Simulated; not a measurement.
# Au2SiB, PBE: a self-consistent calculation at fixed positions

Program: an electronic-structure code (development build), plane waves with its own PAW datasets. The cell is a known structure type with other elements put in, then strained and with its atoms displaced. It was generated, and needn't be a real material.

## Input

Lengths are in Å, energies in eV and positions fractional. Keys for the starting density, mixing and convergence are left out.

```yaml
crystal:
  lattice:
    - [-0.003376, 2.990593, 3.005021]
    - [2.96972, 0.021326, 2.980318]
    - [3.020815, 3.016985, -0.029769]
  atoms:
    - { symbol: Au, position: [0.253931, 0.252788, 0.250405] }
    - { symbol: Au, position: [0.761473, 0.751038, 0.734417] }
    - { symbol: Si, position: [0.50763, 0.483321, 0.517469] }
    - { symbol: B, position: [0.979184, 0.012124, 0.010418] }
kpoints:
  mp_grid: { grid: [5, 5, 5], shift: [0.5, 0.5, 0.0] }
magnetization:
  spin_polarized: false
scf:
  occupations: { method: gaussian, width: 0.1634 }
  lower_state_search: "off"
hamiltonian:
  pseudopotentials: { kind: paw }
  xc: pbe
basis:
  ecutwfc: 420
```

## Result

- Free energy: -27086.3972 eV per cell, -6771.5993 eV per atom (its zero depends on the PAW datasets)
- Energy extrapolated to zero smearing: -27086.3826 eV per cell
- Valence electrons: 45
- k-points at the start of the run: 63
- Spin: not polarised

Electrons near each atom are the smooth valence density's integral over a sphere (radii in Å: Au 1.40, Si 1.40, B 1.15). The spheres may overlap, only waves up to 11 Å⁻¹ are summed, and the values aren't ionic charges.

| Atom | Electrons |
|---|---|
| Au 1 | 18.07 |
| Au 2 | 18.09 |
| Si 3 | 3.63 |
| B 4 | 2.39 |

Long-wave Fourier components of the smooth valence density, as its integral over the cell times exp(-iG·r), in electrons:

| h k l | d, Å | Re | Im |
|---|---|---|---|
| 0 0 1 | 3.504 | -1.21 | 0.00 |
| 1 0 0 | 3.463 | 0.72 | 0.24 |
| 1 1 1 | 3.458 | 0.95 | 0.05 |
| 0 1 0 | 3.426 | -0.01 | -0.27 |
| 1 1 0 | 3.007 | -21.0 | 1.55 |
| 0 1 1 | 2.996 | -21.0 | -1.02 |
| 1 0 1 | 2.993 | -21.0 | -0.08 |
| 1 0 -1 | 2.142 | 16.3 | -1.42 |
| 1 1 2 | 2.135 | 16.2 | 0.50 |
| 0 1 -1 | 2.123 | 16.1 | -0.92 |
| 2 1 1 | 2.120 | 16.0 | -0.91 |
| 1 2 1 | 2.104 | 15.8 | -0.41 |
| 1 -1 0 | 2.101 | 15.8 | -0.48 |
| 0 1 2 | 1.825 | 1.60 | 0.04 |

This state isn't known to be the ground state.
